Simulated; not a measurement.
# Y2Si2Ge6, PBE: a self-consistent calculation at fixed positions

Program: an electronic-structure code (development build), plane waves with its own PAW datasets. The cell is a known structure type with other elements put in, at an estimated volume. It was generated, and needn't be a real material.

## Input

Lengths are in Å, energies in eV and positions fractional. Keys for the starting density, mixing and convergence are left out.

```yaml
crystal:
  lattice:
    - [3.061557, 5.302768, 0.0]
    - [-3.061557, 5.302768, 0.0]
    - [0.0, 0.0, 5.694129]
  atoms:
    - { symbol: "Y", position: [0.3333, 0.3334, 0.75] }
    - { symbol: "Y", position: [0.6666, 0.6667, 0.25] }
    - { symbol: Si, position: [0.0, 0.0, 0.0] }
    - { symbol: Si, position: [0.0, 0.0, 0.5] }
    - { symbol: Ge, position: [0.19335, 0.19335, 0.25] }
    - { symbol: Ge, position: [0.80665, 0.3867, 0.75] }
    - { symbol: Ge, position: [0.6133, 0.19335, 0.25] }
    - { symbol: Ge, position: [0.80665, 0.80665, 0.75] }
    - { symbol: Ge, position: [0.19335, 0.6133, 0.25] }
    - { symbol: Ge, position: [0.3867, 0.80665, 0.75] }
kpoints:
  mp_grid: { grid: [4, 4, 3], shift: [0.0, 0.0, 0.5] }
magnetization:
  spin_polarized: false
scf:
  occupations: { method: fermi_dirac }
  lower_state_search: "off"
hamiltonian:
  pseudopotentials: { kind: paw }
  xc: pbe
basis:
  ecutwfc: 420
```

## Result

- Free energy: -34738.7706 eV per cell, -3473.8771 eV per atom (its zero depends on the PAW datasets)
- Energy extrapolated to zero smearing: -34738.6818 eV per cell
- Valence electrons: 114
- k-points at the start of the run: 14
- Spin: not polarised

Electrons near each atom are the smooth valence density's integral over a sphere (radii in Å: Y 1.40, Si 1.40, Ge 1.40). The spheres may overlap, only waves up to 11 Å⁻¹ are summed, and the values aren't ionic charges.

| Atom | Electrons |
|---|---|
| Y 1 | 8.87 |
| Y 2 | 8.87 |
| Si 3 | 3.57 |
| Si 4 | 3.57 |
| Ge 5 | 13.14 |
| Ge 6 | 13.14 |
| Ge 7 | 13.14 |
| Ge 8 | 13.14 |
| Ge 9 | 13.14 |
| Ge 10 | 13.14 |

Long-wave Fourier components of the smooth valence density, as its integral over the cell times exp(-iG·r), in electrons:

| h k l | d, Å | Re | Im |
|---|---|---|---|
| 0 1 0 | 5.303 | -4.43 | 0.00 |
| 1 0 0 | 5.303 | -4.43 | 0.00 |
| 1 1 0 | 5.303 | -4.42 | 0.00 |
| 0 1 1 | 3.881 | -15.2 | 0.00 |
| 0 1 -1 | 3.881 | 15.2 | 0.00 |
| 1 0 1 | 3.881 | -15.2 | 0.00 |
| 1 0 -1 | 3.881 | 15.2 | 0.00 |
| 1 1 1 | 3.881 | 15.2 | 0.00 |
| 1 1 -1 | 3.881 | -15.2 | 0.00 |
| 1 -1 0 | 3.062 | -1.93 | 0.01 |
| 1 2 0 | 3.062 | -1.93 | 0.00 |
| 2 1 0 | 3.062 | -1.93 | 0.00 |
| 0 0 2 | 2.847 | -64.2 | 0.00 |
| 0 2 0 | 2.651 | -27.5 | 0.00 |

This state isn't known to be the ground state.
